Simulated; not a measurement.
# Sb6Cu2Hf3Zr, PBE: a self-consistent calculation at fixed positions

Program: an electronic-structure code (development build), plane waves with its own PAW datasets. The cell is a crystal's, with a point defect. It was generated, and needn't be a real material.

## Input

Lengths are in Å, energies in eV and positions fractional. Keys for the starting density, mixing and convergence are left out.

```yaml
crystal:
  lattice:
    - [7.794174, -0.137879, 0.090542]
    - [-0.068939, 4.013951, 0.003409]
    - [0.099217, 0.007472, 8.61191]
  atoms:
    - { symbol: Sb, position: [0.264603, 0.516945, 0.009704] }
    - { symbol: Sb, position: [0.758729, 0.522367, 0.019647] }
    - { symbol: Cu, position: [0.002995, 0.0111, 0.028785] }
    - { symbol: Cu, position: [0.510807, 0.99188, 0.995153] }
    - { symbol: Hf, position: [0.025455, 0.489761, 0.739242] }
    - { symbol: Zr, position: [0.499776, 0.467594, 0.750053] }
    - { symbol: Hf, position: [0.279399, 0.998224, 0.273507] }
    - { symbol: Hf, position: [0.760925, 0.99148, 0.265106] }
    - { symbol: Sb, position: [0.008901, 0.462483, 0.40223] }
    - { symbol: Sb, position: [0.483311, 0.487149, 0.393467] }
    - { symbol: Sb, position: [0.283583, 0.956945, 0.619725] }
    - { symbol: Sb, position: [0.745649, 0.984076, 0.637335] }
kpoints:
  mp_grid: { grid: [3, 5, 2], shift: [0.0, 0.0, 0.0] }
magnetization:
  spin_polarized: false
scf:
  occupations: { method: fermi_dirac }
  lower_state_search: "off"
hamiltonian:
  pseudopotentials: { kind: paw }
  xc: pbe
basis:
  ecutwfc: 420
```

## Result

- Free energy: -103508.6815 eV per cell, -8625.7235 eV per atom (its zero depends on the PAW datasets)
- Energy extrapolated to zero smearing: -103508.5696 eV per cell
- Valence electrons: 218
- k-points at the start of the run: 16
- Spin: not polarised

Electrons near each atom are the smooth valence density's integral over a sphere (radii in Å: Sb 1.40, Cu 1.40, Hf 1.40, Zr 1.40). The spheres may overlap, only waves up to 11 Å⁻¹ are summed, and the values aren't ionic charges.

| Atom | Electrons |
|---|---|
| Sb 1 | 13.22 |
| Sb 2 | 13.22 |
| Cu 3 | 18.45 |
| Cu 4 | 18.51 |
| Hf 5 | 23.83 |
| Zr 6 | 10.09 |
| Hf 7 | 23.97 |
| Hf 8 | 23.87 |
| Sb 9 | 13.19 |
| Sb 10 | 13.29 |
| Sb 11 | 13.30 |
| Sb 12 | 13.16 |

Long-wave Fourier components of the smooth valence density, as its integral over the cell times exp(-iG·r), in electrons:

| h k l | d, Å | Re | Im |
|---|---|---|---|
| 0 0 1 | 8.610 | 14.9 | -15.2 |
| 1 0 0 | 7.789 | 6.84 | -4.48 |
| 1 0 1 | 5.844 | 2.36 | 14.9 |
| 1 0 -1 | 5.711 | -2.49 | -5.55 |
| 0 0 2 | 4.305 | -9.97 | -2.60 |
| 0 1 0 | 4.012 | 23.2 | 1.38 |
| 2 0 0 | 3.894 | -0.47 | 8.93 |
| 1 0 2 | 3.805 | -5.60 | -7.72 |
| 1 0 -2 | 3.731 | -14.4 | 8.13 |
| 0 1 1 | 3.640 | 9.21 | -36.5 |
| 0 1 -1 | 3.633 | 10.4 | 40.7 |
| 1 -1 0 | 3.619 | -16.0 | 10.1 |
| 2 0 1 | 3.580 | 25.3 | 31.4 |
| 2 0 -1 | 3.518 | -2.41 | -39.0 |

This state isn't known to be the ground state.
